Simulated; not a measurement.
# Be3F6, PBE: a self-consistent calculation at fixed positions

Program: an electronic-structure code (development build), plane waves with its own PAW datasets. The cell matches entry 1531931 of the Crystallography Open Database, at 1.041 times its volume per atom.

## Input

Lengths are in Å, energies in eV and positions fractional. Keys for the starting density, mixing and convergence are left out.

```yaml
crystal:
  lattice:
    - [2.482927, 4.300551, 0.0]
    - [-2.482927, 4.300551, 0.0]
    - [0.0, 0.0, 5.452304]
  atoms:
    - { symbol: Be, position: [0.5, 0.5, 0.0] }
    - { symbol: Be, position: [0.5, 0.0, 0.33333] }
    - { symbol: Be, position: [0.0, 0.5, 0.66667] }
    - { symbol: F, position: [0.211, 0.211, 0.5] }
    - { symbol: F, position: [0.789, 0.422, 0.83333] }
    - { symbol: F, position: [0.578, 0.211, 0.16667] }
    - { symbol: F, position: [0.789, 0.789, 0.5] }
    - { symbol: F, position: [0.211, 0.578, 0.83333] }
    - { symbol: F, position: [0.422, 0.789, 0.16667] }
kpoints:
  mp_grid: { grid: [4, 4, 4], shift: [0.0, 0.0, 0.5] }
magnetization:
  spin_polarized: false
scf:
  occupations: { method: fermi_dirac }
  lower_state_search: "off"
hamiltonian:
  pseudopotentials: { kind: paw }
  xc: pbe
basis:
  ecutwfc: 420
```

## Result

- Free energy: -5141.0949 eV per cell, -571.2328 eV per atom (its zero depends on the PAW datasets)
- Energy extrapolated to zero smearing: -5141.0949 eV per cell
- Valence electrons: 48
- k-points at the start of the run: 8
- Spin: not polarised

Electrons near each atom are the smooth valence density's integral over a sphere (radii in Å: Be 1.31, F 0.96). The spheres may overlap, only waves up to 11 Å⁻¹ are summed, and the values aren't ionic charges.

| Atom | Electrons |
|---|---|
| Be 1 | 5.22 |
| Be 2 | 5.22 |
| Be 3 | 5.22 |
| F 4 | 6.81 |
| F 5 | 6.81 |
| F 6 | 6.81 |
| F 7 | 6.81 |
| F 8 | 6.81 |
| F 9 | 6.81 |

Long-wave Fourier components of the smooth valence density, as its integral over the cell times exp(-iG·r), in electrons:

| h k l | d, Å | Re | Im |
|---|---|---|---|
| 1 1 0 | 4.301 | -5.80 | 0.00 |
| 0 1 0 | 4.301 | -5.80 | 0.00 |
| 1 0 0 | 4.301 | -5.80 | 0.00 |
| 0 1 1 | 3.377 | -7.09 | -12.3 |
| 0 1 -1 | 3.377 | -7.09 | 12.3 |
| 1 0 1 | 3.377 | -7.09 | 12.3 |
| 1 0 -1 | 3.377 | -7.09 | -12.3 |
| 1 1 1 | 3.377 | 14.2 | 0.00 |
| 1 1 -1 | 3.377 | 14.2 | 0.00 |
| 1 2 0 | 2.483 | -3.48 | 0.00 |
| 1 -1 0 | 2.483 | -3.48 | 0.00 |
| 2 1 0 | 2.483 | -3.48 | 0.00 |
| 0 1 2 | 2.303 | 5.03 | -8.71 |
| 0 1 -2 | 2.303 | 5.03 | 8.71 |

This state isn't known to be the ground state.
